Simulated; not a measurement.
# Bi4Pd3O4, r2SCAN: a self-consistent calculation at fixed positions

Program: an electronic-structure code (development build), plane waves with its own PAW datasets. The system is an isolated atom, molecule or cluster in a periodic box.

## Input

Lengths are in Å, energies in eV and positions fractional. Keys for the starting density, mixing and convergence are left out.

```yaml
crystal:
  lattice:
    - [17.181381, 0.0, 0.0]
    - [0.0, 17.228773, 0.0]
    - [0.0, 0.0, 17.0042]
  atoms:
    - { symbol: Bi, position: [0.422260287, 0.667046569, 0.571272914] }
    - { symbol: Pd, position: [0.333871818, 0.47597192, 0.525801025], spin: 1 }
    - { symbol: Pd, position: [0.503349781, 0.510911703, 0.482186767], spin: 1 }
    - { symbol: O, position: [0.455377606, 0.611563603, 0.426245344] }
    - { symbol: Bi, position: [0.395484566, 0.57178162, 0.337350725] }
    - { symbol: O, position: [0.474719989, 0.450383408, 0.378141189] }
    - { symbol: Bi, position: [0.496563907, 0.431760601, 0.662649275] }
    - { symbol: O, position: [0.495807736, 0.571668783, 0.586123885] }
    - { symbol: Bi, position: [0.470059943, 0.332953431, 0.416851093] }
    - { symbol: O, position: [0.524511987, 0.413712083, 0.540216581] }
    - { symbol: Pd, position: [0.666128182, 0.545674502, 0.443557182], spin: 1 }
kpoints:
  mp_grid: { grid: [1, 1, 1], shift: [0.0, 0.0, 0.0] }
magnetization:
  spin_polarized: true
scf:
  occupations: { method: gaussian, width: 0.1127 }
hamiltonian:
  pseudopotentials: { kind: paw }
  xc: r2scan
basis:
  ecutwfc: 500
```

## Result

- Free energy: -72857.2296 eV per cell, -6623.3845 eV per atom (its zero depends on the PAW datasets)
- Energy extrapolated to zero smearing: -72857.1986 eV per cell
- Valence electrons: 138
- k-points at the start of the run: 1
- Spin: collinear
- Total spin moment of the cell: about 6.0 μB

Electrons near each atom are the smooth valence density's integral over a sphere (radii in Å: Bi 1.40, Pd 1.40, O 0.95). The spheres may overlap, only waves up to 11 Å⁻¹ are summed, and the values aren't ionic charges. The spin moments are the program's own, from other spheres that don't overlap.

| Atom | Electrons | Spin moment, μB |
|---|---|---|
| Bi 1 | 12.72 | 0.12 |
| Pd 2 | 16.95 | 0.19 |
| Pd 3 | 17.40 | 0.20 |
| O 4 | 5.65 | 0.13 |
| Bi 5 | 12.82 | 0.05 |
| O 6 | 5.57 | 0.08 |
| Bi 7 | 12.67 | 0.15 |
| O 8 | 5.58 | 0.12 |
| Bi 9 | 12.68 | 0.14 |
| O 10 | 5.58 | 0.09 |
| Pd 11 | 16.97 | -0.19 |

Long-wave Fourier components of the smooth valence density, as its integral over the cell times exp(-iG·r), in electrons:

| h k l | d, Å | Re | Im |
|---|---|---|---|
| 0 1 0 | 17.229 | -114 | 5.36 |
| 1 0 0 | 17.181 | -113 | -20.2 |
| 0 0 1 | 17.004 | -113 | -8.39 |
| 1 1 0 | 12.166 | 93.2 | 12.7 |
| 1 -1 0 | 12.166 | 89.5 | 15.9 |
| 0 1 1 | 12.102 | 94.8 | 2.03 |
| 0 1 -1 | 12.102 | 92.9 | -12.4 |
| 1 0 1 | 12.086 | 91.9 | 19.4 |
| 1 0 -1 | 12.086 | 90.6 | 10.1 |
| 1 1 1 | 9.894 | -74.0 | -10.1 |
| 1 1 -1 | 9.894 | -73.8 | -5.51 |
| 1 -1 1 | 9.894 | -74.9 | -17.4 |
| 1 -1 -1 | 9.894 | -72.7 | -7.46 |
| 0 2 0 | 8.614 | 63.1 | -8.57 |

This state isn't known to be the ground state.
